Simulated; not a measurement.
# Sn4Li4Pd8, a composed functional: a self-consistent calculation at fixed positions

Program: an electronic-structure code (development build), plane waves with its own PAW datasets. The cell is a slab in vacuum. It was generated, and needn't be a real material.

## Input

Lengths are in Å, energies in eV and positions fractional. Keys for the starting density, mixing and convergence are left out.

```yaml
crystal:
  lattice:
    - [4.507287, 0.0, 0.0]
    - [-0.007597, -4.499315, 0.0]
    - [0.0, 0.0, 24.218191]
  atoms:
    - { symbol: Sn, position: [0.900996, 0.113656, 0.033894] }
    - { symbol: Sn, position: [0.374361, 0.63667, 0.162972] }
    - { symbol: Sn, position: [0.886201, 0.119678, 0.301102] }
    - { symbol: Sn, position: [0.412022, 0.609716, 0.425977] }
    - { symbol: Li, position: [0.365169, 0.651625, 0.030173] }
    - { symbol: Li, position: [0.873915, 0.12601, 0.167602] }
    - { symbol: Li, position: [0.36649, 0.632938, 0.290734] }
    - { symbol: Li, position: [0.87034, 0.150635, 0.424976] }
    - { symbol: Pd, position: [0.900349, 0.564468, 0.10167] }
    - { symbol: Pd, position: [0.37839, 0.143447, 0.230686] }
    - { symbol: Pd, position: [0.886277, 0.607132, 0.364489] }
    - { symbol: Pd, position: [0.346555, 0.095484, 0.49775] }
    - { symbol: Pd, position: [0.369913, 0.109958, 0.098896] }
    - { symbol: Pd, position: [0.889867, 0.62254, 0.229256] }
    - { symbol: Pd, position: [0.366439, 0.101364, 0.36432] }
    - { symbol: Pd, position: [0.869157, 0.625691, 0.486431] }
kpoints:
  mp_grid: { grid: [4, 4, 1], shift: [0.5, 0.5, 0.0] }
magnetization:
  spin_polarized: false
scf:
  occupations: { method: fermi_dirac, width: 0.0239 }
  lower_state_search: "off"
hamiltonian:
  pseudopotentials: { kind: paw }
  xc: { exchange: { rpw86: 0.8, b88: 0.2 }, correlation: pbesol }
basis:
  ecutwfc: 420
```

## Result

- Free energy: -81308.5040 eV per cell, -5081.7815 eV per atom (its zero depends on the PAW datasets)
- Energy extrapolated to zero smearing: -81308.4947 eV per cell
- Valence electrons: 212
- k-points at the start of the run: 8
- Spin: not polarised

Electrons near each atom are the smooth valence density's integral over a sphere (radii in Å: Sn 1.40, Li 1.40, Pd 1.40). The spheres may overlap, only waves up to 11 Å⁻¹ are summed, and the values aren't ionic charges.

| Atom | Electrons |
|---|---|
| Sn 1 | 12.27 |
| Sn 2 | 12.42 |
| Sn 3 | 12.38 |
| Sn 4 | 12.44 |
| Li 5 | 2.57 |
| Li 6 | 2.94 |
| Li 7 | 2.88 |
| Li 8 | 2.96 |
| Pd 9 | 17.37 |
| Pd 10 | 17.30 |
| Pd 11 | 17.39 |
| Pd 12 | 17.04 |
| Pd 13 | 17.36 |
| Pd 14 | 17.30 |
| Pd 15 | 17.36 |
| Pd 16 | 17.18 |

Long-wave Fourier components of the smooth valence density, as its integral over the cell times exp(-iG·r), in electrons:

| h k l | d, Å | Re | Im |
|---|---|---|---|
| 0 0 1 | 24.218 | -20.9 | -127 |
| 0 0 2 | 12.109 | 10.6 | -2.41 |
| 0 0 3 | 8.073 | -21.3 | -40.3 |
| 0 0 4 | 6.054 | 4.27 | -3.91 |
| 0 0 5 | 4.844 | -19.8 | -13.9 |
| 1 0 0 | 4.507 | 5.89 | -5.46 |
| 0 1 0 | 4.499 | -0.64 | -1.77 |
| 1 0 1 | 4.431 | 4.59 | 0.42 |
| 1 0 -1 | 4.431 | 10.5 | 6.35 |
| 0 1 1 | 4.424 | 3.00 | -5.95 |
| 0 1 -1 | 4.424 | 4.89 | -13.1 |
| 1 0 2 | 4.224 | -5.09 | -0.21 |
| 1 0 -2 | 4.224 | 6.06 | -1.85 |
| 0 1 2 | 4.218 | 0.29 | 3.58 |

This state isn't known to be the ground state.
